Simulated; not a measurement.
# NaYbS2, PBE: a self-consistent calculation at fixed positions

Program: an electronic-structure code (development build), plane waves with its own PAW datasets. The cell is a known structure type with other elements put in, then strained and with its atoms displaced. It was generated, and needn't be a real material.

## Input

Lengths are in Å, energies in eV and positions fractional. Keys for the starting density, mixing and convergence are left out.

```yaml
crystal:
  lattice:
    - [3.755773, -0.046257, 0.111546]
    - [-1.917946, 3.226715, -0.063554]
    - [0.231412, -2.152209, 6.851894]
  atoms:
    - { symbol: Na, position: [0.108564, 0.083122, 0.002526] }
    - { symbol: Yb, position: [0.550403, 0.001477, 0.442318] }
    - { symbol: S, position: [0.234358, 0.53355, 0.717021] }
    - { symbol: S, position: [0.734086, 0.474117, 0.266362] }
kpoints:
  mp_grid: { grid: [6, 6, 3], shift: [0.0, 0.0, 0.0] }
magnetization:
  spin_polarized: false
scf:
  occupations: { method: fermi_dirac }
  lower_state_search: "off"
hamiltonian:
  pseudopotentials: { kind: paw }
  xc: pbe
basis:
  ecutwfc: 420
```

## Result

- Free energy: -17090.4393 eV per cell, -4272.6098 eV per atom (its zero depends on the PAW datasets)
- Energy extrapolated to zero smearing: -17090.3464 eV per cell
- Valence electrons: 45
- k-points at the start of the run: 56
- Spin: not polarised

Electrons near each atom are the smooth valence density's integral over a sphere (radii in Å: Na 1.40, Yb 1.40, S 1.32). The spheres may overlap, only waves up to 11 Å⁻¹ are summed, and the values aren't ionic charges.

| Atom | Electrons |
|---|---|
| Na 1 | 8.36 |
| Yb 2 | 22.34 |
| S 3 | 5.26 |
| S 4 | 5.70 |

Long-wave Fourier components of the smooth valence density, as its integral over the cell times exp(-iG·r), in electrons:

| h k l | d, Å | Re | Im |
|---|---|---|---|
| 0 0 1 | 6.838 | -13.8 | -7.91 |
| 0 0 2 | 3.419 | 13.9 | 10.8 |
| 1 -1 0 | 3.204 | -10.6 | 3.86 |
| 1 0 0 | 3.188 | -10.9 | 1.06 |
| 1 -1 1 | 3.166 | 18.1 | -1.22 |
| 0 1 -1 | 3.166 | -7.78 | 2.63 |
| 0 1 0 | 3.054 | 16.9 | -3.40 |
| 1 0 -1 | 3.015 | 12.7 | -14.8 |
| 1 0 1 | 2.778 | 25.1 | -2.73 |
| 0 1 -2 | 2.721 | 20.9 | -13.7 |
| 1 -1 -1 | 2.693 | 22.6 | -10.1 |
| 1 -1 2 | 2.628 | -5.67 | -6.79 |
| 0 1 1 | 2.520 | -8.49 | -8.15 |
| 1 0 -2 | 2.466 | -1.28 | 8.68 |

This state isn't known to be the ground state.
